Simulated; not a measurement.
# Tl4O2, r2SCAN0: a self-consistent calculation at fixed positions

Program: an electronic-structure code (development build), plane waves with its own PAW datasets. The cell matches entry 1528007 of the Crystallography Open Database, at 1.029 times its volume per atom.

## Input

Lengths are in Å, energies in eV and positions fractional. Keys for the starting density, mixing and convergence are left out.

```yaml
crystal:
  lattice:
    - [1.775078, 3.07452, 0.0]
    - [-1.775078, 3.07452, 0.0]
    - [0.0, -2.04968, 12.73586]
  atoms:
    - { symbol: Tl, position: [0.29, 0.29, 0.87] }
    - { symbol: Tl, position: [0.71, 0.71, 0.13] }
    - { symbol: Tl, position: [0.123, 0.123, 0.369] }
    - { symbol: Tl, position: [0.877, 0.877, 0.631] }
    - { symbol: O, position: [0.417, 0.417, 0.251] }
    - { symbol: O, position: [0.583, 0.583, 0.749] }
kpoints:
  mp_grid: { grid: [4, 4, 1], shift: [0, 0, 0] }
magnetization:
  spin_polarized: false
scf:
  occupations: { method: fermi_dirac, width: 0.0116 }
hamiltonian:
  pseudopotentials: { kind: paw }
  xc: r2scan0
basis:
  ecutwfc: 500
```

## Result

The hybrid ran on the mesh above. Its free energy and density were then corrected to a 6×6×2 mesh, by adding the change that an r2SCAN run showed between the two meshes.

- Free energy: -46958.2999 eV per cell, -7826.3833 eV per atom (its zero depends on the PAW datasets)
- Valence electrons: 64
- k-points at the start of the run: 7
- Spin: not polarised

Electrons near each atom are the smooth valence density's integral over a sphere (radii in Å: Tl 1.40, O 0.95). The spheres may overlap, only waves up to 11 Å⁻¹ are summed, and the values aren't ionic charges.

| Atom | Electrons |
|---|---|
| Tl 1 | 11.18 |
| Tl 2 | 11.18 |
| Tl 3 | 11.19 |
| Tl 4 | 11.19 |
| O 5 | 5.58 |
| O 6 | 5.58 |

Long-wave Fourier components of the smooth valence density, as its integral over the cell times exp(-iG·r), in electrons:

| h k l | d, Å | Re | Im |
|---|---|---|---|
| 0 0 1 | 12.736 | 0.03 | 0.00 |
| 0 0 2 | 6.368 | -14.4 | 0.00 |
| 0 0 3 | 4.245 | 0.42 | 0.00 |
| 0 0 4 | 3.184 | -19.6 | 0.00 |
| 1 0 0 | 3.065 | -1.43 | 0.00 |
| 0 1 0 | 3.065 | -1.43 | 0.00 |
| 1 1 -1 | 3.065 | -1.43 | 0.00 |
| 1 0 -1 | 3.035 | -7.39 | 0.00 |
| 0 1 -1 | 3.035 | -7.39 | 0.00 |
| 1 1 0 | 3.035 | -7.39 | 0.00 |
| 1 0 1 | 2.927 | -10.8 | 0.00 |
| 0 1 1 | 2.927 | -10.8 | 0.00 |
| 1 1 -2 | 2.927 | -10.8 | 0.00 |
| 0 1 -2 | 2.852 | -14.8 | 0.00 |

This state isn't known to be the ground state.
